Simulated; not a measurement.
# AgLa, r2SCAN: a self-consistent calculation at fixed positions

Program: an electronic-structure code (development build), plane waves with its own PAW datasets. The cell is a known structure type with other elements put in, at an estimated volume. It was generated, and needn't be a real material.

## Input

Lengths are in Å, energies in eV and positions fractional. Keys for the starting density, mixing and convergence are left out.

```yaml
crystal:
  lattice:
    - [3.778954, 0.0, 0.0]
    - [0.0, 3.778954, 0.0]
    - [0.0, 0.0, 3.778954]
  atoms:
    - { symbol: Ag, position: [0.0, 0.0, 0.0] }
    - { symbol: La, position: [0.5, 0.5, 0.5] }
kpoints:
  mp_grid: { grid: [5, 5, 5], shift: [0.5, 0.5, 0.5] }
magnetization:
  spin_polarized: false
scf:
  occupations: { method: fermi_dirac }
  lower_state_search: "off"
hamiltonian:
  pseudopotentials: { kind: paw }
  xc: r2scan
basis:
  ecutwfc: 500
```

## Result

- Free energy: -13869.1553 eV per cell, -6934.5776 eV per atom (its zero depends on the PAW datasets)
- Energy extrapolated to zero smearing: -13869.1249 eV per cell
- Valence electrons: 30
- k-points at the start of the run: 10
- Spin: not polarised

Electrons near each atom are the smooth valence density's integral over a sphere (radii in Å: Ag 1.40, La 1.40). The spheres may overlap, only waves up to 11 Å⁻¹ are summed, and the values aren't ionic charges.

| Atom | Electrons |
|---|---|
| Ag 1 | 18.13 |
| La 2 | 8.18 |

Long-wave Fourier components of the smooth valence density, as its integral over the cell times exp(-iG·r), in electrons:

| h k l | d, Å | Re | Im |
|---|---|---|---|
| 0 0 1 | 3.779 | 9.10 | 0.00 |
| 0 1 0 | 3.779 | 9.10 | 0.00 |
| 1 0 0 | 3.779 | 9.10 | 0.00 |
| 0 1 1 | 2.672 | 14.7 | 0.00 |
| 0 1 -1 | 2.672 | 14.7 | 0.00 |
| 1 0 1 | 2.672 | 14.7 | 0.00 |
| 1 0 -1 | 2.672 | 14.7 | 0.00 |
| 1 1 0 | 2.672 | 14.7 | 0.00 |
| 1 -1 0 | 2.672 | 14.7 | 0.00 |
| 1 1 1 | 2.182 | 7.24 | 0.00 |
| 1 1 -1 | 2.182 | 7.24 | 0.00 |
| 1 -1 1 | 2.182 | 7.24 | 0.00 |
| 1 -1 -1 | 2.182 | 7.24 | 0.00 |
| 0 0 2 | 1.889 | 8.72 | 0.00 |

This state isn't known to be the ground state.
